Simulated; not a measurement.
# ZrHfV4, r2SCAN with spin-orbit coupling: a self-consistent calculation at fixed positions

Program: an electronic-structure code (development build), plane waves with its own PAW datasets. The cell is a crystal's, with a point defect. It was generated, and needn't be a real material.

## Input

Lengths are in Å, energies in eV and positions fractional. Keys for the starting density, mixing and convergence are left out.

```yaml
crystal:
  lattice:
    - [-0.008231, 3.611674, 3.593331]
    - [3.594828, 0.016276, 3.568824]
    - [3.615264, 3.607603, -0.00416]
  atoms:
    - { symbol: Zr, position: [0.988531, 0.021044, 0.013292] }
    - { symbol: Hf, position: [0.246232, 0.241295, 0.283116] }
    - { symbol: V, position: [0.639547, 0.610231, 0.626421], spin: 2, spin_axis: [-0.00162, 0.7089, 0.7053] }
    - { symbol: V, position: [0.140499, 0.619716, 0.600789], spin: 2, spin_axis: [-0.00162, 0.7089, 0.7053] }
    - { symbol: V, position: [0.664829, 0.612804, 0.115702], spin: 2, spin_axis: [-0.00162, 0.7089, 0.7053] }
    - { symbol: V, position: [0.597126, 0.134652, 0.639245], spin: 2, spin_axis: [-0.00162, 0.7089, 0.7053] }
kpoints:
  mp_grid: { grid: [4, 4, 4], shift: [0.5, 0.0, 0.0] }
magnetization:
  noncollinear: true
  spin_orbit: true
scf:
  occupations: { method: fermi_dirac, width: 0.0156 }
hamiltonian:
  pseudopotentials: { kind: paw_fr }
  xc: r2scan
basis:
  ecutwfc: 500
```

## Result

- Free energy: -31561.4690 eV per cell, -5260.2448 eV per atom (its zero depends on the PAW datasets)
- Energy extrapolated to zero smearing: -31561.4658 eV per cell
- Valence electrons: 90
- k-points at the start of the run: 64
- Spin: spinor wavefunctions
- Total spin moment of the cell: about (0.0, -0.2, -0.2) μB

Electrons near each atom are the smooth valence density's integral over a sphere (radii in Å: Zr 1.40, Hf 1.40, V 1.40). The spheres may overlap, only waves up to 11 Å⁻¹ are summed, and the values aren't ionic charges. The spin moments are the program's own, under a smooth weight round each atom that overlaps its neighbours', so an atom can show some of a neighbour's spin and they needn't add up to the total.

| Atom | Electrons | Spin moment (x, y, z), μB |
|---|---|---|
| Zr 1 | 10.24 | 0.00, -0.02, -0.01 |
| Hf 2 | 24.15 | 0.00, -0.01, -0.01 |
| V 3 | 12.59 | -0.01, -0.31, -0.30 |
| V 4 | 12.62 | 0.00, 0.20, 0.20 |
| V 5 | 12.58 | 0.00, -0.32, -0.33 |
| V 6 | 12.62 | 0.00, 0.29, 0.29 |

Long-wave Fourier components of the smooth valence density, as its integral over the cell times exp(-iG·r), in electrons:

| h k l | d, Å | Re | Im |
|---|---|---|---|
| 1 0 0 | 4.169 | -4.97 | -5.61 |
| 0 0 1 | 4.162 | -10.5 | -6.66 |
| 1 1 1 | 4.156 | -3.52 | 5.05 |
| 0 1 0 | 4.131 | -7.06 | -9.34 |
| 0 1 1 | 3.609 | -9.44 | 1.42 |
| 1 0 1 | 3.601 | -10.7 | 3.38 |
| 1 1 0 | 3.583 | -14.2 | -1.89 |
| 1 1 2 | 2.554 | 19.0 | -4.37 |
| 1 0 -1 | 2.553 | 20.1 | 9.56 |
| 2 1 1 | 2.547 | 19.5 | -2.33 |
| 1 -1 0 | 2.545 | 19.8 | -3.95 |
| 0 1 -1 | 2.533 | 19.5 | 3.30 |
| 1 2 1 | 2.533 | 19.8 | -2.17 |
| 0 1 2 | 2.180 | 13.2 | 23.6 |

This state isn't known to be the ground state.
